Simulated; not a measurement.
# CuCd, PBE: a self-consistent calculation at fixed positions

Program: an electronic-structure code (development build), plane waves with its own PAW datasets. The cell is a known structure type with other elements put in, then strained and with its atoms displaced. It was generated, and needn't be a real material.

## Input

Lengths are in Å, energies in eV and positions fractional. Keys for the starting density, mixing and convergence are left out.

```yaml
crystal:
  lattice:
    - [3.15649, 0.001631, -0.006536]
    - [0.001631, 3.170868, 0.010432]
    - [-0.006536, 0.010432, 3.172401]
  atoms:
    - { symbol: Cu, position: [0.054941, 0.97372, 0.966164] }
    - { symbol: Cd, position: [0.533391, 0.516585, 0.546964] }
kpoints:
  mp_grid: { grid: [6, 6, 6], shift: [0.0, 0.0, 0.0] }
magnetization:
  spin_polarized: false
scf:
  occupations: { method: fermi_dirac }
  lower_state_search: "off"
hamiltonian:
  pseudopotentials: { kind: paw }
  xc: pbe
basis:
  ecutwfc: 420
```

## Result

- Free energy: -14879.2743 eV per cell, -7439.6372 eV per atom (its zero depends on the PAW datasets)
- Energy extrapolated to zero smearing: -14879.2588 eV per cell
- Valence electrons: 39
- k-points at the start of the run: 112
- Spin: not polarised

Electrons near each atom are the smooth valence density's integral over a sphere (radii in Å: Cu 1.40, Cd 1.40). The spheres may overlap, only waves up to 11 Å⁻¹ are summed, and the values aren't ionic charges.

| Atom | Electrons |
|---|---|
| Cu 1 | 18.61 |
| Cd 2 | 18.92 |

Long-wave Fourier components of the smooth valence density, as its integral over the cell times exp(-iG·r), in electrons:

| h k l | d, Å | Re | Im |
|---|---|---|---|
| 0 0 1 | 3.172 | 1.25 | 7.24 |
| 0 1 0 | 3.171 | 0.86 | 3.92 |
| 1 0 0 | 3.156 | 0.42 | -2.16 |
| 0 1 1 | 2.250 | 21.2 | 0.49 |
| 1 0 -1 | 2.242 | 20.9 | -5.65 |
| 1 1 0 | 2.238 | 22.1 | -5.44 |
| 1 -1 0 | 2.236 | 21.1 | -7.12 |
| 0 1 -1 | 2.235 | 22.6 | 1.39 |
| 1 0 1 | 2.233 | 21.3 | -6.67 |
| 1 -1 -1 | 1.834 | -0.15 | -8.56 |
| 1 1 1 | 1.830 | 3.83 | 5.04 |
| 1 1 -1 | 1.827 | 1.57 | -3.89 |
| 1 -1 1 | 1.821 | 2.56 | 0.09 |
| 0 0 2 | 1.586 | 13.8 | 0.17 |

This state isn't known to be the ground state.
